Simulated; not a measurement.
# Os2, r2SCAN: a self-consistent calculation at fixed positions

Program: an electronic-structure code (development build), plane waves with its own PAW datasets. The cell is a known structure type with other elements put in, at an estimated volume. It was generated, and needn't be a real material.

## Input

Lengths are in Å, energies in eV and positions fractional. Keys for the starting density, mixing and convergence are left out.

```yaml
crystal:
  lattice:
    - [2.78270342, 0.0, 0.0]
    - [-1.39135171, 2.40989196, 0.0]
    - [0.0, 0.0, 4.33671156]
  atoms:
    - { symbol: Os, position: [0.33333, 0.66667, 0.25] }
    - { symbol: Os, position: [0.66666, 0.33333, 0.75] }
kpoints:
  mp_grid: { grid: [7, 7, 4], shift: [0.0, 0.0, 0.0] }
magnetization:
  spin_polarized: false
scf:
  occupations: { method: fermi_dirac }
  lower_state_search: "off"
hamiltonian:
  pseudopotentials: { kind: paw }
  xc: r2scan
basis:
  ecutwfc: 500
```

## Result

- Free energy: -22795.1865 eV per cell, -11397.5932 eV per atom (its zero depends on the PAW datasets)
- Energy extrapolated to zero smearing: -22795.1567 eV per cell
- Valence electrons: 32
- k-points at the start of the run: 24
- Spin: not polarised

Electrons near each atom are the smooth valence density's integral over a sphere (radii in Å: Os 1.40). The spheres may overlap, only waves up to 11 Å⁻¹ are summed, and the values aren't ionic charges.

| Atom | Electrons |
|---|---|
| Os 1 | 15.07 |
| Os 2 | 15.07 |

Long-wave Fourier components of the smooth valence density, as its integral over the cell times exp(-iG·r), in electrons:

| h k l | d, Å | Re | Im |
|---|---|---|---|
| 1 0 0 | 2.410 | -6.88 | 0.00 |
| 0 1 0 | 2.410 | -6.88 | 0.00 |
| 1 -1 0 | 2.410 | -6.88 | 0.00 |
| 0 0 2 | 2.168 | -11.7 | 0.00 |
| 0 1 1 | 2.107 | 9.62 | 0.00 |
| 0 1 -1 | 2.107 | -9.62 | 0.00 |
| 1 0 1 | 2.107 | -9.62 | 0.00 |
| 1 0 -1 | 2.107 | 9.62 | 0.00 |
| 1 -1 1 | 2.107 | 9.62 | 0.00 |
| 1 -1 -1 | 2.107 | -9.62 | 0.00 |
| 1 0 2 | 1.612 | 3.14 | 0.00 |
| 1 0 -2 | 1.612 | 3.14 | 0.00 |
| 1 -1 2 | 1.612 | 3.14 | 0.00 |
| 1 -1 -2 | 1.612 | 3.14 | 0.00 |

This state isn't known to be the ground state.
